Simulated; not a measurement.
# Cl6SiZr, a composed functional: a self-consistent calculation at fixed positions

Program: an electronic-structure code (development build), plane waves with its own PAW datasets. The cell is a known structure type with other elements put in, at an estimated volume. It was generated, and needn't be a real material.

## Input

Lengths are in Å, energies in eV and positions fractional. Keys for the starting density, mixing and convergence are left out.

```yaml
crystal:
  lattice:
    - [4.2581, 2.45842, 2.770022]
    - [-4.2581, 2.45842, 2.770022]
    - [0.0, -4.916829, 2.770022]
  atoms:
    - { symbol: Cl, position: [0.2515, 0.9227, 0.2515] }
    - { symbol: Cl, position: [0.2515, 0.2515, 0.9227] }
    - { symbol: Cl, position: [0.9227, 0.2515, 0.2515] }
    - { symbol: Cl, position: [0.7485, 0.0773, 0.7485] }
    - { symbol: Cl, position: [0.0773, 0.7485, 0.7485] }
    - { symbol: Cl, position: [0.7485, 0.7485, 0.0773] }
    - { symbol: Si, position: [0.0, 0.0, 0.0] }
    - { symbol: Zr, position: [0.5, 0.5, 0.5] }
kpoints:
  mp_grid: { grid: [3, 3, 3], shift: [0.5, 0.5, 0.5] }
magnetization:
  spin_polarized: false
scf:
  occupations: { method: fermi_dirac, width: 0.0285 }
  lower_state_search: "off"
hamiltonian:
  pseudopotentials: { kind: paw }
  xc: { exchange: r2scan, correlation: pbe }
basis:
  ecutwfc: 500
```

## Result

- Free energy: -11339.0925 eV per cell, -1417.3866 eV per atom (its zero depends on the PAW datasets)
- Energy extrapolated to zero smearing: -11339.0833 eV per cell
- Valence electrons: 58
- k-points at the start of the run: 6
- Spin: not polarised

Electrons near each atom are the smooth valence density's integral over a sphere (radii in Å: Cl 1.28, Si 1.40, Zr 1.40). The spheres may overlap, only waves up to 11 Å⁻¹ are summed, and the values aren't ionic charges.

| Atom | Electrons |
|---|---|
| Cl 1 | 6.47 |
| Cl 2 | 6.47 |
| Cl 3 | 6.47 |
| Cl 4 | 6.47 |
| Cl 5 | 6.47 |
| Cl 6 | 6.47 |
| Si 7 | 5.93 |
| Zr 8 | 9.63 |

Long-wave Fourier components of the smooth valence density, as its integral over the cell times exp(-iG·r), in electrons:

| h k l | d, Å | Re | Im |
|---|---|---|---|
| 0 0 1 | 5.516 | 3.46 | 0.00 |
| 1 0 0 | 5.516 | 3.46 | 0.00 |
| 0 1 0 | 5.516 | 3.46 | 0.00 |
| 1 0 -1 | 4.258 | 10.3 | 0.00 |
| 1 -1 0 | 4.258 | 10.3 | 0.00 |
| 0 1 -1 | 4.258 | 10.3 | 0.00 |
| 1 0 1 | 3.620 | 7.63 | 0.00 |
| 0 1 1 | 3.620 | 7.63 | 0.00 |
| 1 1 0 | 3.620 | 7.63 | 0.00 |
| 1 -1 -1 | 3.371 | 1.75 | 0.00 |
| 1 1 -1 | 3.371 | 1.75 | 0.00 |
| 1 -1 1 | 3.371 | 1.75 | 0.00 |
| 1 1 1 | 2.770 | -21.3 | 0.00 |
| 0 0 2 | 2.758 | -2.83 | 0.00 |

This state isn't known to be the ground state.
